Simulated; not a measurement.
# S4HgIn2, r2SCAN: a self-consistent calculation at fixed positions

Program: an electronic-structure code (development build), plane waves with its own PAW datasets. The cell is a known structure type with other elements put in, then strained and with its atoms displaced. It was generated, and needn't be a real material. It carries a charge of -2 e.

## Input

Lengths are in Å, energies in eV and positions fractional. Keys for the starting density, mixing and convergence are left out.

```yaml
crystal:
  lattice:
    - [0.007781, 5.595696, 0.004466]
    - [5.550286, 0.007781, -0.025083]
    - [2.804708, 2.797167, -5.72408]
  atoms:
    - { symbol: S, position: [0.390671, 0.42547, 0.695901] }
    - { symbol: S, position: [0.585745, 0.087072, 0.284757] }
    - { symbol: S, position: [0.925342, 0.893723, 0.719353] }
    - { symbol: S, position: [0.138764, 0.605413, 0.251519] }
    - { symbol: Hg, position: [0.011384, 0.999145, 0.992053] }
    - { symbol: In, position: [0.750166, 0.248446, 0.49397] }
    - { symbol: In, position: [0.503821, 0.504764, 0.996591] }
kpoints:
  mp_grid: { grid: [4, 4, 3], shift: [0.5, 0.5, 0.0] }
magnetization:
  spin_polarized: false
scf:
  occupations: { method: fermi_dirac }
  lower_state_search: "off"
hamiltonian:
  pseudopotentials: { kind: paw }
  xc: r2scan
total_charge: -2
basis:
  ecutwfc: 500
```

## Result

- Free energy: -28661.1851 eV per cell, -4094.4550 eV per atom (its zero depends on the PAW datasets)
- Energy extrapolated to zero smearing: -28661.1249 eV per cell
- Valence electrons: 72
- k-points at the start of the run: 24
- Spin: not polarised

Electrons near each atom are the smooth valence density's integral over a sphere (radii in Å: S 1.32, Hg 1.40, In 1.40). The spheres may overlap, only waves up to 11 Å⁻¹ are summed, and the values aren't ionic charges.

| Atom | Electrons |
|---|---|
| S 1 | 5.45 |
| S 2 | 5.45 |
| S 3 | 5.50 |
| S 4 | 5.57 |
| Hg 5 | 18.82 |
| In 6 | 11.74 |
| In 7 | 11.68 |

Long-wave Fourier components of the smooth valence density, as the integral over the cell of the density times exp(-iG·r), in electrons:

| h k l | d, Å | Re | Im |
|---|---|---|---|
| 0 0 1 | 5.714 | 13.6 | 0.45 |
| 1 0 0 | 5.029 | 5.83 | 7.36 |
| 1 0 1 | 5.022 | 7.40 | -8.92 |
| 0 1 1 | 5.010 | 5.30 | 11.3 |
| 0 1 0 | 4.975 | 6.21 | -8.67 |
| 1 1 1 | 3.946 | 15.1 | 1.30 |
| 1 -1 0 | 3.935 | 14.9 | -0.17 |
| 1 1 2 | 3.255 | 30.3 | -11.1 |
| 1 -1 -1 | 3.252 | 27.9 | -14.0 |
| 1 1 0 | 3.239 | 30.3 | 9.96 |
| 1 -1 1 | 3.229 | 29.0 | 11.6 |
| 0 1 2 | 3.154 | 6.16 | -5.75 |
| 1 0 -1 | 3.151 | 5.92 | -9.82 |
| 1 0 2 | 3.146 | 3.07 | 8.38 |

This state isn't known to be the ground state.
